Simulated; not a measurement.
# Mg2B8Os6, r2SCAN: a self-consistent calculation at fixed positions

Program: an electronic-structure code (development build), plane waves with its own PAW datasets. The cell is disordered. It was generated, and needn't be a real material.

## Input

Lengths are in Å, energies in eV and positions fractional. Keys for the starting density, mixing and convergence are left out.

```yaml
crystal:
  lattice:
    - [5.967425, 0.264232, 0.744814]
    - [-0.069203, 5.210175, -0.127588]
    - [-1.114049, -1.184883, 5.740451]
  atoms:
    - { symbol: Mg, position: [0.10528, 0.036227, 0.507581] }
    - { symbol: Mg, position: [0.51983, 0.543304, 0.758624] }
    - { symbol: B, position: [0.739115, 0.838222, 0.089368] }
    - { symbol: B, position: [0.415183, 0.477874, 0.07484] }
    - { symbol: B, position: [0.748511, 0.990078, 0.400382] }
    - { symbol: B, position: [0.051317, 0.004301, 0.051901] }
    - { symbol: B, position: [0.19351, 0.50683, 0.509694] }
    - { symbol: B, position: [0.181724, 0.410637, 0.790024] }
    - { symbol: Os, position: [0.421912, 0.088388, 0.82999] }
    - { symbol: Os, position: [0.06266, 0.453987, 0.140517] }
    - { symbol: B, position: [0.308786, 0.798137, 0.020132] }
    - { symbol: B, position: [0.881757, 0.489316, 0.811592] }
    - { symbol: Os, position: [0.813742, 0.888078, 0.742869] }
    - { symbol: Os, position: [0.45466, 0.748387, 0.412079] }
    - { symbol: Os, position: [0.785004, 0.420196, 0.436902] }
    - { symbol: Os, position: [0.408846, 0.190474, 0.290407] }
kpoints:
  mp_grid: { grid: [3, 4, 3], shift: [0.0, 0.0, 0.0] }
magnetization:
  spin_polarized: false
scf:
  occupations: { method: tetrahedron }
  lower_state_search: "off"
hamiltonian:
  pseudopotentials: { kind: paw }
  xc: r2scan
basis:
  ecutwfc: 500
```

## Result

- Free energy: -73480.2140 eV per cell, -4592.5134 eV per atom (its zero depends on the PAW datasets)
- Valence electrons: 140
- k-points at the start of the run: 19
- Spin: not polarised

Electrons near each atom are the smooth valence density's integral over a sphere (radii in Å: Mg 1.40, B 1.15, Os 1.40). The spheres may overlap, only waves up to 11 Å⁻¹ are summed, and the values aren't ionic charges.

| Atom | Electrons |
|---|---|
| Mg 1 | 9.68 |
| Mg 2 | 10.09 |
| B 3 | 2.60 |
| B 4 | 3.28 |
| B 5 | 3.11 |
| B 6 | 2.75 |
| B 7 | 2.99 |
| B 8 | 3.13 |
| Os 9 | 15.12 |
| Os 10 | 15.15 |
| B 11 | 2.98 |
| B 12 | 2.97 |
| Os 13 | 15.19 |
| Os 14 | 15.33 |
| Os 15 | 15.11 |
| Os 16 | 15.25 |

Long-wave Fourier components of the smooth valence density, as its integral over the cell times exp(-iG·r), in electrons:

| h k l | d, Å | Re | Im |
|---|---|---|---|
| 1 0 0 | 6.002 | -14.9 | -3.66 |
| 0 0 1 | 5.806 | -15.4 | -1.26 |
| 0 1 0 | 5.085 | -0.47 | -4.58 |
| 1 0 -1 | 4.328 | 16.2 | -5.10 |
| 0 1 -1 | 4.321 | 9.80 | -17.3 |
| 1 0 1 | 4.034 | -7.51 | -11.9 |
| 1 1 0 | 3.902 | -16.7 | -8.01 |
| 1 -1 0 | 3.858 | 3.82 | -2.70 |
| 1 1 -1 | 3.615 | -8.59 | 14.1 |
| 0 1 1 | 3.469 | -12.3 | 9.14 |
| 1 -1 1 | 3.408 | -3.26 | 20.2 |
| 1 -1 -1 | 3.049 | -4.38 | -14.5 |
| 2 0 0 | 3.001 | 13.1 | 16.7 |
| 1 1 1 | 2.960 | -21.3 | 22.8 |

This state isn't known to be the ground state.
